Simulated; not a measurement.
# Se2, PBE: a self-consistent calculation at fixed positions

Program: an electronic-structure code (development build), plane waves with its own PAW datasets. The system is an isolated atom, molecule or cluster in a periodic box.

## Input

Lengths are in Å, energies in eV and positions fractional. Keys for the starting density, mixing and convergence are left out.

```yaml
crystal:
  lattice:
    - [9.767886, 0.0, 0.0]
    - [0.0, 8.270377, 0.0]
    - [0.0, 0.0, 8.549083]
  atoms:
    - { symbol: Se, position: [0.254522, 0.879633, 0.877772] }
    - { symbol: Se, position: [0.310423, 0.177542, 0.960174] }
kpoints:
  mp_grid: { grid: [1, 1, 1], shift: [0.0, 0.0, 0.0] }
magnetization:
  spin_polarized: false
scf:
  occupations: { method: fermi_dirac }
  lower_state_search: "off"
hamiltonian:
  pseudopotentials: { kind: paw }
  xc: pbe
basis:
  ecutwfc: 420
```

## Result

- Free energy: -10935.7172 eV per cell, -5467.8586 eV per atom (its zero depends on the PAW datasets)
- Energy extrapolated to zero smearing: -10935.5786 eV per cell
- Valence electrons: 32
- k-points at the start of the run: 1
- Spin: not polarised

Electrons near each atom are the smooth valence density's integral over a sphere (radii in Å: Se 1.40). The spheres may overlap, only waves up to 11 Å⁻¹ are summed, and the values aren't ionic charges.

| Atom | Electrons |
|---|---|
| Se 1 | 14.55 |
| Se 2 | 14.55 |

Long-wave Fourier components of the smooth valence density, as its integral over the cell times exp(-iG·r), in electrons:

| h k l | d, Å | Re | Im |
|---|---|---|---|
| 1 0 0 | 9.768 | -6.09 | -29.5 |
| 0 0 1 | 8.549 | 25.4 | 14.2 |
| 0 1 0 | 8.270 | 17.7 | -3.21 |
| 1 0 1 | 6.433 | 7.86 | -25.0 |
| 1 0 -1 | 6.433 | -18.8 | -21.7 |
| 1 1 0 | 6.312 | -4.83 | -12.0 |
| 1 -1 0 | 6.312 | -0.51 | -20.9 |
| 0 1 1 | 5.944 | 10.0 | 3.42 |
| 0 1 -1 | 5.944 | 17.1 | -14.1 |
| 1 1 1 | 5.078 | 0.70 | -5.53 |
| 1 1 -1 | 5.078 | -14.0 | -11.3 |
| 1 -1 1 | 5.078 | 11.1 | -21.1 |
| 1 -1 -1 | 5.078 | -7.32 | -12.4 |
| 2 0 0 | 4.884 | -23.2 | 10.0 |

This state isn't known to be the ground state.
